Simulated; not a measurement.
# Li4Sn2Zn2, PBE: a self-consistent calculation at fixed positions

Program: an electronic-structure code (development build), plane waves with its own PAW datasets. The cell is strained, with displaced atoms. It was generated, and needn't be a real material.

## Input

Lengths are in Å, energies in eV and positions fractional. Keys for the starting density, mixing and convergence are left out.

```yaml
crystal:
  lattice:
    - [-3.210719, 6.420333, 3.213293]
    - [3.196101, -0.003559, 3.205793]
    - [3.177987, 3.186523, 0.014555]
  atoms:
    - { symbol: Li, position: [0.131169, 0.353566, 0.284407] }
    - { symbol: Li, position: [0.616315, 0.921379, 0.208438] }
    - { symbol: Li, position: [0.375161, 0.134207, 0.751269] }
    - { symbol: Li, position: [0.893506, 0.641437, 0.741005] }
    - { symbol: Sn, position: [0.006678, 0.989652, 0.994499] }
    - { symbol: Sn, position: [0.499601, 0.48352, 0.974997] }
    - { symbol: Zn, position: [0.263817, 0.756131, 0.477307] }
    - { symbol: Zn, position: [0.741173, 0.245521, 0.511866] }
kpoints:
  mp_grid: { grid: [3, 5, 5], shift: [0.0, 0.0, 0.0] }
magnetization:
  spin_polarized: false
scf:
  occupations: { method: tetrahedron }
  lower_state_search: "off"
hamiltonian:
  pseudopotentials: { kind: paw }
  xc: pbe
basis:
  ecutwfc: 420
```

## Result

- Free energy: -19506.9877 eV per cell, -2438.3735 eV per atom (its zero depends on the PAW datasets)
- Valence electrons: 64
- k-points at the start of the run: 38
- Spin: not polarised

Electrons near each atom are the smooth valence density's integral over a sphere (radii in Å: Li 1.40, Sn 1.40, Zn 1.40). The spheres may overlap, only waves up to 11 Å⁻¹ are summed, and the values aren't ionic charges.

| Atom | Electrons |
|---|---|
| Li 1 | 2.93 |
| Li 2 | 2.98 |
| Li 3 | 2.99 |
| Li 4 | 2.88 |
| Sn 5 | 12.32 |
| Sn 6 | 12.34 |
| Zn 7 | 11.11 |
| Zn 8 | 11.07 |

Long-wave Fourier components of the smooth valence density, as its integral over the cell times exp(-iG·r), in electrons:

| h k l | d, Å | Re | Im |
|---|---|---|---|
| 1 0 0 | 7.408 | -1.57 | -0.95 |
| 0 1 0 | 3.859 | 1.36 | -1.03 |
| 0 1 1 | 3.847 | 1.83 | -1.48 |
| 1 0 1 | 3.842 | -1.41 | -0.73 |
| 2 0 0 | 3.704 | 1.24 | -0.22 |
| 1 -1 0 | 3.698 | 0.16 | -1.96 |
| 1 1 1 | 3.693 | -0.13 | 2.83 |
| 0 0 1 | 3.670 | 0.46 | 1.32 |
| 1 1 0 | 3.200 | 26.8 | 1.57 |
| 2 0 1 | 3.199 | 27.0 | 1.24 |
| 1 -1 -1 | 3.191 | 26.3 | -4.43 |
| 2 -1 0 | 2.942 | 2.40 | -1.40 |
| 2 1 1 | 2.942 | 1.38 | -2.54 |
| 1 0 -1 | 2.921 | 2.27 | 0.78 |

This state isn't known to be the ground state.
